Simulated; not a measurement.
# Mn8Sb8, r2SCAN: a self-consistent calculation at fixed positions

Program: an electronic-structure code (development build), plane waves with its own PAW datasets. The cell is a known structure type with other elements put in, then strained and with its atoms displaced. It was generated, and needn't be a real material.

## Input

Lengths are in Å, energies in eV and positions fractional. Keys for the starting density, mixing and convergence are left out.

```yaml
crystal:
  lattice:
    - [6.159131, 0.019462, 0.009729]
    - [0.024229, 7.573595, -0.105574]
    - [0.012697, -0.110675, 7.881408]
  atoms:
    - { symbol: Mn, position: [0.439606, 0.114481, 0.883852] }
    - { symbol: Mn, position: [0.066414, 0.8955, 0.364723] }
    - { symbol: Mn, position: [0.958093, 0.382424, 0.127551] }
    - { symbol: Mn, position: [0.531512, 0.627306, 0.629117] }
    - { symbol: Mn, position: [0.526509, 0.869332, 0.124033] }
    - { symbol: Mn, position: [0.987453, 0.124822, 0.635892] }
    - { symbol: Mn, position: [0.05435, 0.622904, 0.866082] }
    - { symbol: Mn, position: [0.44244, 0.399361, 0.357927] }
    - { symbol: Sb, position: [0.158563, 0.097114, 0.125017] }
    - { symbol: Sb, position: [0.380806, 0.924624, 0.594362] }
    - { symbol: Sb, position: [0.618533, 0.423252, 0.884797] }
    - { symbol: Sb, position: [0.857532, 0.588927, 0.394347] }
    - { symbol: Sb, position: [0.820658, 0.931204, 0.873886] }
    - { symbol: Sb, position: [0.644168, 0.106412, 0.399549] }
    - { symbol: Sb, position: [0.356662, 0.563474, 0.090725] }
    - { symbol: Sb, position: [0.164931, 0.404484, 0.629255] }
kpoints:
  mp_grid: { grid: [3, 3, 3], shift: [0.5, 0.5, 0.0] }
magnetization:
  spin_polarized: false
scf:
  occupations: { method: fermi_dirac }
  lower_state_search: "off"
hamiltonian:
  pseudopotentials: { kind: paw }
  xc: r2scan
basis:
  ecutwfc: 500
```

## Result

- Free energy: -83202.9770 eV per cell, -5200.1861 eV per atom (its zero depends on the PAW datasets)
- Energy extrapolated to zero smearing: -83202.3889 eV per cell
- Valence electrons: 240
- k-points at the start of the run: 14
- Spin: not polarised

Electrons near each atom are the smooth valence density's integral over a sphere (radii in Å: Mn 1.40, Sb 1.40). The spheres may overlap, only waves up to 11 Å⁻¹ are summed, and the values aren't ionic charges.

| Atom | Electrons |
|---|---|
| Mn 1 | 14.38 |
| Mn 2 | 14.27 |
| Mn 3 | 14.27 |
| Mn 4 | 14.37 |
| Mn 5 | 14.20 |
| Mn 6 | 14.37 |
| Mn 7 | 14.23 |
| Mn 8 | 14.32 |
| Sb 9 | 13.26 |
| Sb 10 | 13.30 |
| Sb 11 | 13.31 |
| Sb 12 | 13.11 |
| Sb 13 | 13.14 |
| Sb 14 | 13.19 |
| Sb 15 | 13.41 |
| Sb 16 | 13.26 |

Long-wave Fourier components of the smooth valence density, as its integral over the cell times exp(-iG·r), in electrons:

| h k l | d, Å | Re | Im |
|---|---|---|---|
| 0 0 1 | 7.879 | 1.05 | 1.98 |
| 0 1 0 | 7.571 | -1.42 | -4.04 |
| 1 0 0 | 6.159 | -7.90 | -10.6 |
| 0 1 -1 | 5.537 | -2.37 | -1.23 |
| 0 1 1 | 5.385 | -5.17 | -0.68 |
| 1 0 1 | 4.860 | -4.32 | -2.53 |
| 1 0 -1 | 4.845 | -1.00 | 0.22 |
| 1 1 0 | 4.793 | -3.07 | -3.72 |
| 1 -1 0 | 4.763 | 5.15 | 5.11 |
| 1 1 -1 | 4.123 | -8.05 | 6.70 |
| 1 -1 1 | 4.113 | -18.1 | 4.25 |
| 1 1 1 | 4.068 | -16.3 | 0.27 |
| 1 -1 -1 | 4.040 | -3.67 | 0.87 |
| 0 0 2 | 3.939 | 8.61 | 0.47 |

This state isn't known to be the ground state.
